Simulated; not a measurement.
# CdTm, PBE: a self-consistent calculation at fixed positions

Program: an electronic-structure code (development build), plane waves with its own PAW datasets. The cell matches entry 1524774 of the Crystallography Open Database, at 0.995 times its volume per atom.

## Input

Lengths are in Å, energies in eV and positions fractional. Keys for the starting density, mixing and convergence are left out.

```yaml
crystal:
  lattice:
    - [3.638963, 0.0, 0.0]
    - [0.0, 3.638963, 0.0]
    - [0.0, 0.0, 3.638963]
  atoms:
    - { symbol: Cd, position: [0.0, 0.0, 0.0] }
    - { symbol: Tm, position: [0.5, 0.5, 0.5] }
kpoints:
  mp_grid: { grid: [5, 5, 5], shift: [0.0, 0.0, 0.0] }
magnetization:
  spin_polarized: false
scf:
  occupations: { method: fermi_dirac }
  lower_state_search: "off"
hamiltonian:
  pseudopotentials: { kind: paw }
  xc: pbe
basis:
  ecutwfc: 420
```

## Result

- Free energy: -21166.5864 eV per cell, -10583.2932 eV per atom (its zero depends on the PAW datasets)
- Energy extrapolated to zero smearing: -21166.4022 eV per cell
- Valence electrons: 43
- k-points at the start of the run: 10
- Spin: not polarised

Electrons near each atom are the smooth valence density's integral over a sphere (radii in Å: Cd 1.40, Tm 1.40). The spheres may overlap, only waves up to 11 Å⁻¹ are summed, and the values aren't ionic charges.

| Atom | Electrons |
|---|---|
| Cd 1 | 18.99 |
| Tm 2 | 20.85 |

Long-wave Fourier components of the smooth valence density, as its integral over the cell times exp(-iG·r), in electrons:

| h k l | d, Å | Re | Im |
|---|---|---|---|
| 0 0 1 | 3.639 | -2.29 | 0.00 |
| 0 1 0 | 3.639 | -2.29 | 0.00 |
| 1 0 0 | 3.639 | -2.29 | 0.00 |
| 0 1 1 | 2.573 | 26.3 | 0.00 |
| 0 1 -1 | 2.573 | 26.3 | 0.00 |
| 1 0 1 | 2.573 | 26.3 | 0.00 |
| 1 0 -1 | 2.573 | 26.3 | 0.00 |
| 1 1 0 | 2.573 | 26.3 | 0.00 |
| 1 -1 0 | 2.573 | 26.3 | 0.00 |
| 1 1 1 | 2.101 | -2.60 | 0.00 |
| 1 1 -1 | 2.101 | -2.60 | 0.00 |
| 1 -1 1 | 2.101 | -2.60 | 0.00 |
| 1 -1 -1 | 2.101 | -2.60 | 0.00 |
| 0 0 2 | 1.819 | 18.7 | 0.00 |

This state isn't known to be the ground state.
